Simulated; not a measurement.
# LuBi2O4Cl, revPBE0: a self-consistent calculation at fixed positions

Program: an electronic-structure code (development build), plane waves with its own PAW datasets. The cell is a known structure type with other elements put in, at an estimated volume. It was generated, and needn't be a real material.

## Input

Lengths are in Å, energies in eV and positions fractional. Keys for the starting density, mixing and convergence are left out.

```yaml
crystal:
  lattice:
    - [3.839305, 0.0, 0.0]
    - [0.0, 3.839305, 0.0]
    - [0.0, 0.0, 9.116449]
  atoms:
    - { symbol: Lu, position: [0.0, 0.0, 0.0] }
    - { symbol: Bi, position: [0.5, 0.5, 0.7293] }
    - { symbol: Bi, position: [0.5, 0.5, 0.2707] }
    - { symbol: O, position: [0.5, 0.0, 0.854] }
    - { symbol: O, position: [0.0, 0.5, 0.854] }
    - { symbol: O, position: [0.5, 0.0, 0.146] }
    - { symbol: O, position: [0.0, 0.5, 0.146] }
    - { symbol: Cl, position: [0.0, 0.0, 0.5] }
kpoints:
  mp_grid: { grid: [3, 3, 1], shift: [0, 0, 0] }
magnetization:
  spin_polarized: false
scf:
  occupations: { method: gaussian, width: 0.0354 }
hamiltonian:
  pseudopotentials: { kind: paw }
  xc: revpbe0
basis:
  ecutwfc: 420
```

## Result

The hybrid ran on the mesh above. Its free energy and density were then corrected to a 5×5×2 mesh, by adding the change that a revPBE run showed between the two meshes.

- Free energy: -42908.8638 eV per cell, -5363.6080 eV per atom (its zero depends on the PAW datasets)
- Valence electrons: 86
- k-points at the start of the run: 3
- Spin: not polarised

Electrons near each atom are the smooth valence density's integral over a sphere (radii in Å: Lu 1.40, Bi 1.40, O 0.95, Cl 1.28). The spheres may overlap, only waves up to 11 Å⁻¹ are summed, and the values aren't ionic charges.

| Atom | Electrons |
|---|---|
| Lu 1 | 22.91 |
| Bi 2 | 12.69 |
| Bi 3 | 12.69 |
| O 4 | 5.75 |
| O 5 | 5.75 |
| O 6 | 5.75 |
| O 7 | 5.75 |
| Cl 8 | 6.22 |

Long-wave Fourier components of the smooth valence density, as its integral over the cell times exp(-iG·r), in electrons:

| h k l | d, Å | Re | Im |
|---|---|---|---|
| 0 0 1 | 9.116 | 27.8 | 0.00 |
| 0 0 2 | 4.558 | -0.58 | 0.00 |
| 0 1 0 | 3.839 | 4.78 | 0.00 |
| 1 0 0 | 3.839 | 4.78 | 0.00 |
| 0 1 1 | 3.538 | 16.9 | 0.00 |
| 0 1 -1 | 3.538 | 16.9 | 0.00 |
| 1 0 1 | 3.538 | 16.9 | 0.00 |
| 1 0 -1 | 3.538 | 16.9 | 0.00 |
| 0 0 3 | 3.039 | 2.79 | 0.00 |
| 0 1 2 | 2.937 | 35.3 | 0.00 |
| 0 1 -2 | 2.937 | 35.3 | 0.00 |
| 1 0 2 | 2.937 | 35.3 | 0.00 |
| 1 0 -2 | 2.937 | 35.3 | 0.00 |
| 1 1 0 | 2.715 | 16.2 | 0.00 |

This state isn't known to be the ground state.
